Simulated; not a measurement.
# F6CrHg, r2SCAN: a self-consistent calculation at fixed positions

Program: an electronic-structure code (development build), plane waves with its own PAW datasets. The cell is a slab in vacuum. It was generated, and needn't be a real material.

## Input

Lengths are in Å, energies in eV and positions fractional. Keys for the starting density, mixing and convergence are left out.

```yaml
crystal:
  lattice:
    - [5.792989, 0.0, 0.0]
    - [-2.357628, -8.854392, 0.0]
    - [0.0, 0.0, 13.695798]
  atoms:
    - { symbol: F, position: [0.259672, 0.007853, 0.061797] }
    - { symbol: F, position: [0.307375, 0.666847, 0.080284] }
    - { symbol: F, position: [0.294796, 0.344878, 0.078437] }
    - { symbol: F, position: [0.828447, 0.667052, 0.027931] }
    - { symbol: F, position: [0.879267, 0.99574, 0.053839] }
    - { symbol: F, position: [0.78009, 0.300139, 0.010714] }
    - { symbol: Cr, position: [0.044861, 0.850393, 0.067781], spin: 3.0 }
    - { symbol: Hg, position: [0.653863, 0.128017, 0.148403] }
kpoints:
  mp_grid: { grid: [3, 2, 1], shift: [0.0, 0.0, 0.0] }
magnetization:
  spin_polarized: true
scf:
  occupations: { method: fermi_dirac, width: 0.011 }
hamiltonian:
  pseudopotentials: { kind: paw }
  xc: r2scan
basis:
  ecutwfc: 500
```

## Result

- Free energy: -22058.7825 eV per cell, -2757.3478 eV per atom (its zero depends on the PAW datasets)
- Energy extrapolated to zero smearing: -22058.7822 eV per cell
- Valence electrons: 76
- k-points at the start of the run: 4
- Spin: collinear
- Total spin moment of the cell: about 4.0 μB

Electrons near each atom are the smooth valence density's integral over a sphere (radii in Å: F 0.96, Cr 1.40, Hg 1.40). The spheres may overlap, only waves up to 11 Å⁻¹ are summed, and the values aren't ionic charges. The spin moments are the program's own, from other spheres that don't overlap.

| Atom | Electrons | Spin moment, μB |
|---|---|---|
| F 1 | 6.80 | -0.02 |
| F 2 | 6.48 | -0.44 |
| F 3 | 6.30 | 0.89 |
| F 4 | 6.62 | -0.09 |
| F 5 | 6.71 | 0.01 |
| F 6 | 6.46 | 0.46 |
| Cr 7 | 14.19 | 2.05 |
| Hg 8 | 18.25 | 0.04 |

Long-wave Fourier components of the smooth valence density, as its integral over the cell times exp(-iG·r), in electrons:

| h k l | d, Å | Re | Im |
|---|---|---|---|
| 0 0 1 | 13.696 | 63.0 | -34.2 |
| 0 1 0 | 8.854 | 21.1 | -3.44 |
| 0 1 1 | 7.436 | 9.51 | -12.8 |
| 0 1 -1 | 7.436 | 20.5 | 14.6 |
| 0 0 2 | 6.848 | 33.6 | -49.9 |
| 1 0 0 | 5.598 | 6.17 | 8.59 |
| 0 1 2 | 5.417 | -0.96 | -8.95 |
| 0 1 -2 | 5.417 | 5.18 | 26.8 |
| 1 -1 0 | 5.401 | -8.83 | -9.53 |
| 1 0 1 | 5.182 | 13.4 | 7.75 |
| 1 0 -1 | 5.182 | 5.00 | 1.83 |
| 1 -1 1 | 5.024 | -3.79 | -1.26 |
| 1 -1 -1 | 5.024 | -1.98 | -18.9 |
| 0 0 3 | 4.565 | 6.81 | -44.3 |

This state isn't known to be the ground state.
